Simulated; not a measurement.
# Rb3AuO, r2SCAN: a self-consistent calculation at fixed positions

Program: an electronic-structure code (development build), plane waves with its own PAW datasets. The cell is strained, with displaced atoms. It was generated, and needn't be a real material.

## Input

Lengths are in Å, energies in eV and positions fractional. Keys for the starting density, mixing and convergence are left out.

```yaml
crystal:
  lattice:
    - [5.526828, 0.017322, -0.114246]
    - [0.017322, 5.613688, -0.247334]
    - [-0.114246, -0.247334, 5.47227]
  atoms:
    - { symbol: Rb, position: [0.478047, 0.48102, 0.025711] }
    - { symbol: Rb, position: [0.963392, 0.51609, 0.450176] }
    - { symbol: Rb, position: [0.440291, 0.044942, 0.519415] }
    - { symbol: Au, position: [0.016126, 0.942691, 0.937334] }
    - { symbol: O, position: [0.501062, 0.524358, 0.490155] }
kpoints:
  mp_grid: { grid: [3, 3, 4], shift: [0.5, 0.0, 0.0] }
magnetization:
  spin_polarized: false
scf:
  occupations: { method: cold, width: 0.2845 }
  lower_state_search: "off"
hamiltonian:
  pseudopotentials: { kind: paw }
  xc: r2scan
basis:
  ecutwfc: 500
```

## Result

- Free energy: -23566.9103 eV per cell, -4713.3821 eV per atom (its zero depends on the PAW datasets)
- Energy extrapolated to zero smearing: -23566.9103 eV per cell
- Valence electrons: 52
- k-points at the start of the run: 19
- Spin: not polarised

Electrons near each atom are the smooth valence density's integral over a sphere (radii in Å: Rb 1.40, Au 1.40, O 0.95). The spheres may overlap, only waves up to 11 Å⁻¹ are summed, and the values aren't ionic charges.

| Atom | Electrons |
|---|---|
| Rb 1 | 7.51 |
| Rb 2 | 7.50 |
| Rb 3 | 7.48 |
| Au 4 | 17.79 |
| O 5 | 5.57 |

Long-wave Fourier components of the smooth valence density, as the integral over the cell of the density times exp(-iG·r), in electrons:

| h k l | d, Å | Re | Im |
|---|---|---|---|
| 0 1 0 | 5.597 | 2.44 | 4.76 |
| 1 0 0 | 5.523 | 3.88 | -3.57 |
| 0 0 1 | 5.453 | 2.66 | 3.63 |
| 0 1 -1 | 4.092 | 14.3 | -4.66 |
| 1 0 -1 | 3.963 | 12.2 | -5.67 |
| 1 1 0 | 3.938 | 13.7 | 2.97 |
| 1 -1 0 | 3.925 | 14.2 | -10.6 |
| 1 0 1 | 3.803 | 14.1 | 3.00 |
| 0 1 1 | 3.743 | 10.5 | 12.4 |
| 1 1 -1 | 3.341 | 21.6 | 1.39 |
| 1 -1 1 | 3.236 | 20.0 | 2.59 |
| 1 -1 -1 | 3.136 | 15.2 | -5.74 |
| 1 1 1 | 3.062 | 17.4 | 9.90 |
| 0 2 0 | 2.798 | 23.1 | 4.10 |

This state isn't known to be the ground state.
